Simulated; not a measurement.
# Sb4, HSE06 with spin-orbit coupling: a self-consistent calculation at fixed positions

Program: an electronic-structure code (development build), plane waves with its own PAW datasets. The cell is strained, with displaced atoms. It was generated, and needn't be a real material.

## Input

Lengths are in Å, energies in eV and positions fractional. Keys for the starting density, mixing and convergence are left out.

```yaml
crystal:
  lattice:
    - [6.438139, 3.795215, 0.246672]
    - [-2.137412, 3.780259, 0.035744]
    - [-2.049738, 1.346706, 3.809404]
  atoms:
    - { symbol: Sb, position: [0.148519, 0.569711, 0.788909] }
    - { symbol: Sb, position: [0.598969, 0.149368, 0.704144] }
    - { symbol: Sb, position: [0.376057, 0.785635, 0.366642] }
    - { symbol: Sb, position: [0.885269, 0.394559, 0.256574] }
kpoints:
  mp_grid: { grid: [2, 3, 3], shift: [0, 0, 0] }
magnetization:
  noncollinear: true
  spin_orbit: true
scf:
  occupations: { method: fermi_dirac, width: 0.0276 }
hamiltonian:
  pseudopotentials: { kind: paw_fr }
  xc: hse06
basis:
  ecutwfc: 420
```

## Result

The hybrid ran on the mesh above. Its free energy and density were then corrected to a 3×5×5 mesh, by adding the change that a PBE run showed between the two meshes.

- Free energy: -25945.5790 eV per cell, -6486.3948 eV per atom (its zero depends on the PAW datasets)
- Valence electrons: 60
- k-points at the start of the run: 10
- Spin: spinor wavefunctions, with every site's spin moment under 0.01 μB

Electrons near each atom are the smooth valence density's integral over a sphere (radii in Å: Sb 1.40). The spheres may overlap, only waves up to 11 Å⁻¹ are summed, and the values aren't ionic charges.

| Atom | Electrons |
|---|---|
| Sb 1 | 13.04 |
| Sb 2 | 13.04 |
| Sb 3 | 13.15 |
| Sb 4 | 12.90 |

Long-wave Fourier components of the smooth valence density, as its integral over the cell times exp(-iG·r), in electrons:

| h k l | d, Å | Re | Im |
|---|---|---|---|
| 1 0 0 | 7.235 | -2.38 | -3.51 |
| 0 0 1 | 3.826 | -7.94 | 1.98 |
| 0 1 1 | 3.801 | -0.28 | 0.15 |
| 1 0 -1 | 3.801 | 4.81 | 5.24 |
| 0 1 0 | 3.751 | -9.07 | -0.22 |
| 2 0 0 | 3.618 | 1.74 | 0.86 |
| 1 1 0 | 3.542 | 1.34 | 1.50 |
| 1 -1 -1 | 3.523 | 4.84 | -0.12 |
| 1 1 1 | 3.227 | -36.7 | 1.44 |
| 1 -1 0 | 3.152 | -33.8 | 5.93 |
| 1 0 1 | 3.077 | 10.6 | -3.05 |
| 2 0 -1 | 3.038 | -33.4 | -5.01 |
| 2 1 0 | 2.811 | -3.12 | -5.85 |
| 2 -1 -1 | 2.772 | 2.30 | -4.49 |

This state isn't known to be the ground state.
